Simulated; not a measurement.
# EuGeS4Li2, PBE: a self-consistent calculation at fixed positions

Program: an electronic-structure code (development build), plane waves with its own PAW datasets. The cell matches entry 4000111 of the Crystallography Open Database, at 0.984 times its volume per atom.

## Input

Lengths are in Å, energies in eV and positions fractional. Keys for the starting density, mixing and convergence are left out.

```yaml
crystal:
  lattice:
    - [-3.254564, 3.254564, 3.827086]
    - [3.254564, -3.254564, 3.827086]
    - [3.254564, 3.254564, -3.827086]
  atoms:
    - { symbol: Eu, position: [0.0, 0.0, 0.0] }
    - { symbol: Ge, position: [0.5, 0.5, 0.0] }
    - { symbol: S, position: [0.46722, 0.46722, 0.60724] }
    - { symbol: S, position: [0.53278, 0.14002, 0.0] }
    - { symbol: S, position: [0.85998, 0.85998, 0.39276] }
    - { symbol: S, position: [0.14002, 0.53278, 0.0] }
    - { symbol: Li, position: [0.75, 0.25, 0.5] }
    - { symbol: Li, position: [0.25, 0.75, 0.5] }
kpoints:
  mp_grid: { grid: [4, 4, 4], shift: [0.0, 0.0, 0.0] }
magnetization:
  spin_polarized: false
scf:
  occupations: { method: fermi_dirac }
  lower_state_search: "off"
hamiltonian:
  pseudopotentials: { kind: paw }
  xc: pbe
basis:
  ecutwfc: 420
```

## Result

- Free energy: -17081.9480 eV per cell, -2135.2435 eV per atom (its zero depends on the PAW datasets)
- Energy extrapolated to zero smearing: -17081.4733 eV per cell
- Valence electrons: 61
- k-points at the start of the run: 13
- Spin: not polarised

Electrons near each atom are the smooth valence density's integral over a sphere (radii in Å: Eu 1.40, Ge 1.40, S 1.32, Li 1.40). The spheres may overlap, only waves up to 11 Å⁻¹ are summed, and the values aren't ionic charges.

| Atom | Electrons |
|---|---|
| Eu 1 | 14.68 |
| Ge 2 | 13.49 |
| S 3 | 5.43 |
| S 4 | 5.43 |
| S 5 | 5.43 |
| S 6 | 5.43 |
| Li 7 | 2.88 |
| Li 8 | 2.88 |

Long-wave Fourier components of the smooth valence density, as its integral over the cell times exp(-iG·r), in electrons:

| h k l | d, Å | Re | Im |
|---|---|---|---|
| 0 1 0 | 4.959 | -1.63 | 0.00 |
| 0 1 -1 | 4.959 | -1.63 | 0.00 |
| 1 0 0 | 4.959 | -1.63 | 0.00 |
| 1 0 -1 | 4.959 | -1.63 | 0.00 |
| 0 0 1 | 4.603 | 21.7 | 0.00 |
| 1 -1 0 | 4.603 | 21.7 | 0.00 |
| 1 1 -1 | 3.827 | 11.2 | 0.00 |
| 1 -1 1 | 3.255 | 14.7 | 0.00 |
| 1 -1 -1 | 3.255 | 14.7 | 0.00 |
| 0 2 -1 | 2.943 | 22.2 | -8.18 |
| 1 1 0 | 2.943 | 22.2 | 8.18 |
| 1 1 -2 | 2.943 | 22.2 | 8.18 |
| 2 0 -1 | 2.943 | 22.2 | -8.18 |
| 0 1 1 | 2.721 | 1.02 | -4.55 |

This state isn't known to be the ground state.
